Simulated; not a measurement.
# Au2Tl2Cl8, a composed functional: a self-consistent calculation at fixed positions

Program: an electronic-structure code (development build), plane waves with its own PAW datasets. The cell matches entry 2018865 of the Crystallography Open Database, at 0.964 times its volume per atom.

## Input

Lengths are in Å, energies in eV and positions fractional. Keys for the starting density, mixing and convergence are left out.

```yaml
crystal:
  lattice:
    - [6.07332176, 2.87665468, 0.0]
    - [6.07332176, -2.87665468, 0.0]
    - [2.00271464, 0.0, -9.34976477]
  atoms:
    - { symbol: Au, position: [0.0, 0.5, 0.5] }
    - { symbol: Au, position: [0.5, 0.0, 0.0] }
    - { symbol: Tl, position: [0.226, 0.774, 0.75] }
    - { symbol: Tl, position: [0.774, 0.226, 0.25] }
    - { symbol: Cl, position: [0.7956, 0.3284, 0.57] }
    - { symbol: Cl, position: [0.6716, 0.2044, 0.93] }
    - { symbol: Cl, position: [0.2044, 0.6716, 0.43] }
    - { symbol: Cl, position: [0.3284, 0.7956, 0.07] }
    - { symbol: Cl, position: [0.7211, 0.8177, 0.645] }
    - { symbol: Cl, position: [0.1823, 0.2789, 0.855] }
    - { symbol: Cl, position: [0.2789, 0.1823, 0.355] }
    - { symbol: Cl, position: [0.8177, 0.7211, 0.145] }
kpoints:
  mp_grid: { grid: [4, 4, 2], shift: [0.0, 0.0, 0.5] }
magnetization:
  spin_polarized: false
scf:
  occupations: { method: fermi_dirac }
  lower_state_search: "off"
hamiltonian:
  pseudopotentials: { kind: paw }
  xc: { exchange: { slater: 0.81, rpbe: 0.19 }, correlation: pbesol }
basis:
  ecutwfc: 420
```

## Result

- Free energy: -56337.1903 eV per cell, -4694.7659 eV per atom (its zero depends on the PAW datasets)
- Energy extrapolated to zero smearing: -56337.1902 eV per cell
- Valence electrons: 120
- k-points at the start of the run: 10
- Spin: not polarised

Electrons near each atom are the smooth valence density's integral over a sphere (radii in Å: Au 1.40, Tl 1.40, Cl 1.28). The spheres may overlap, only waves up to 11 Å⁻¹ are summed, and the values aren't ionic charges.

| Atom | Electrons |
|---|---|
| Au 1 | 18.18 |
| Au 2 | 18.18 |
| Tl 3 | 11.08 |
| Tl 4 | 11.08 |
| Cl 5 | 6.20 |
| Cl 6 | 6.20 |
| Cl 7 | 6.20 |
| Cl 8 | 6.20 |
| Cl 9 | 6.19 |
| Cl 10 | 6.19 |
| Cl 11 | 6.19 |
| Cl 12 | 6.19 |

Long-wave Fourier components of the smooth valence density, as the integral over the cell of the density times exp(-iG·r), in electrons:

| h k l | d, Å | Re | Im |
|---|---|---|---|
| 1 1 0 | 5.939 | -17.6 | 0.00 |
| 0 1 0 | 5.178 | 3.53 | 0.00 |
| 1 0 0 | 5.178 | 3.53 | 0.00 |
| 0 1 1 | 4.716 | 23.4 | 0.00 |
| 1 0 1 | 4.716 | -23.4 | 0.00 |
| 0 0 2 | 4.675 | 19.2 | 0.00 |
| 0 1 -1 | 4.364 | 42.5 | 0.00 |
| 1 0 -1 | 4.364 | -42.5 | 0.00 |
| 1 1 2 | 4.116 | -39.1 | 0.00 |
| 0 1 2 | 3.639 | 12.4 | 0.00 |
| 1 0 2 | 3.639 | 12.4 | 0.00 |
| 1 1 -2 | 3.348 | -24.6 | 0.00 |
| 0 1 -2 | 3.322 | -18.6 | 0.00 |
| 1 0 -2 | 3.322 | -18.6 | 0.00 |

This state isn't known to be the ground state.
